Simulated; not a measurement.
# TiNaS2, HSE06: a self-consistent calculation at fixed positions

Program: an electronic-structure code (development build), plane waves with its own PAW datasets. The cell matches entry 1538532 of the Crystallography Open Database, at 1.041 times its volume per atom.

## Input

Lengths are in Å, energies in eV and positions fractional. Keys for the starting density, mixing and convergence are left out.

```yaml
crystal:
  lattice:
    - [1.757992, 3.044929, 0.0]
    - [-1.757992, 3.044929, 0.0]
    - [-1.757992, 1.014973, 6.95291]
  atoms:
    - { symbol: Ti, position: [0.0, 0.0, 0.0], spin: 1.0 }
    - { symbol: Na, position: [0.5, 0.0, 0.5] }
    - { symbol: S, position: [0.274, 0.452, 0.822] }
    - { symbol: S, position: [0.726, 0.548, 0.178] }
kpoints:
  mp_grid: { grid: [6, 6, 3], shift: [0, 0, 0] }
magnetization:
  spin_polarized: true
scf:
  occupations: { method: fermi_dirac, width: 0.0545 }
hamiltonian:
  pseudopotentials: { kind: paw }
  xc: hse06
basis:
  ecutwfc: 420
```

## Result

- Free energy: -5796.2259 eV per cell, -1449.0565 eV per atom (its zero depends on the PAW datasets)
- Energy extrapolated to zero smearing: -5796.2259 eV per cell
- Valence electrons: 33
- k-points at the start of the run: 34
- Spin: collinear
- Total spin moment of the cell: about 1.0 μB

Electrons near each atom are the smooth valence density's integral over a sphere (radii in Å: Ti 1.40, Na 1.40, S 1.32). The spheres may overlap, only waves up to 11 Å⁻¹ are summed, and the values aren't ionic charges. The spin moments are the program's own, from other spheres that don't overlap.

| Atom | Electrons | Spin moment, μB |
|---|---|---|
| Ti 1 | 11.26 | 0.73 |
| Na 2 | 8.20 | 0.01 |
| S 3 | 5.59 | -0.01 |
| S 4 | 5.59 | -0.01 |

Long-wave Fourier components of the smooth valence density, as its integral over the cell times exp(-iG·r), in electrons:

| h k l | d, Å | Re | Im |
|---|---|---|---|
| 0 0 1 | 6.953 | 6.99 | 0.00 |
| 0 0 2 | 3.477 | 10.8 | 0.00 |
| 1 0 0 | 3.013 | -0.16 | 0.00 |
| 1 1 0 | 3.013 | -0.16 | 0.00 |
| 0 1 1 | 3.013 | -0.16 | 0.00 |
| 1 0 -1 | 2.923 | 8.80 | 0.00 |
| 1 1 1 | 2.923 | 8.80 | 0.00 |
| 0 1 0 | 2.923 | 8.80 | 0.00 |
| 0 1 2 | 2.630 | 16.2 | 0.00 |
| 1 0 1 | 2.630 | 16.2 | 0.00 |
| 1 1 -1 | 2.630 | 16.2 | 0.00 |
| 1 0 -2 | 2.459 | -2.40 | 0.00 |
| 0 1 -1 | 2.459 | -2.40 | 0.00 |
| 1 1 2 | 2.459 | -2.40 | 0.00 |

This state isn't known to be the ground state. A hybrid can settle in a wrong state on a partly filled d or f shell, so these values are doubtful.
